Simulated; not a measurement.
# SnTbH2, a composed functional: a self-consistent calculation at fixed positions

Program: an electronic-structure code (development build), plane waves with its own PAW datasets. The cell is a known structure type with other elements put in, then strained and with its atoms displaced. It was generated, and needn't be a real material.

## Input

Lengths are in Å, energies in eV and positions fractional. Keys for the starting density, mixing and convergence are left out.

```yaml
crystal:
  lattice:
    - [-0.010001, 3.096341, 3.216351]
    - [3.163953, -0.01233, 3.218681]
    - [3.170799, 3.105516, -0.019176]
  atoms:
    - { symbol: Sn, position: [0.976144, 0.983705, 0.999519] }
    - { symbol: Tb, position: [0.524235, 0.500107, 0.468455] }
    - { symbol: H, position: [0.222703, 0.293256, 0.2685] }
    - { symbol: H, position: [0.769698, 0.754986, 0.741199] }
kpoints:
  mp_grid: { grid: [5, 5, 5], shift: [0.0, 0.0, 0.0] }
magnetization:
  spin_polarized: false
scf:
  occupations: { method: gaussian, width: 0.0379 }
  lower_state_search: "off"
hamiltonian:
  pseudopotentials: { kind: paw }
  xc: { exchange: { slater: 0.59, pbe: 0.41 }, correlation: pbe }
basis:
  ecutwfc: 420
```

## Result

- Free energy: -15706.9444 eV per cell, -3926.7361 eV per atom (its zero depends on the PAW datasets)
- Energy extrapolated to zero smearing: -15706.9123 eV per cell
- Valence electrons: 35
- k-points at the start of the run: 63
- Spin: not polarised

Electrons near each atom are the smooth valence density's integral over a sphere (radii in Å: Sn 1.40, Tb 1.40, H 0.66). The spheres may overlap, only waves up to 11 Å⁻¹ are summed, and the values aren't ionic charges.

| Atom | Electrons |
|---|---|
| Sn 1 | 12.28 |
| Tb 2 | 16.88 |
| H 3 | 0.50 |
| H 4 | 0.50 |

Long-wave Fourier components of the smooth valence density, as its integral over the cell times exp(-iG·r), in electrons:

| h k l | d, Å | Re | Im |
|---|---|---|---|
| 0 0 1 | 3.671 | -3.67 | -2.62 |
| 0 1 0 | 3.661 | -4.02 | 0.99 |
| 1 0 0 | 3.657 | -3.53 | 3.46 |
| 1 1 1 | 3.642 | -3.99 | 1.78 |
| 1 1 0 | 3.227 | 19.1 | 0.43 |
| 0 1 1 | 3.172 | 19.1 | 3.53 |
| 1 0 1 | 3.107 | 18.9 | 1.83 |
| 1 0 -1 | 2.268 | 15.3 | -2.14 |
| 1 2 1 | 2.256 | 15.5 | 2.23 |
| 0 1 -1 | 2.246 | 15.6 | -1.27 |
| 2 1 1 | 2.231 | 15.1 | 1.29 |
| 1 -1 0 | 2.221 | 15.4 | -0.88 |
| 1 1 2 | 2.219 | 15.1 | 3.45 |
| 1 1 -1 | 1.942 | -2.11 | 3.78 |

This state isn't known to be the ground state.
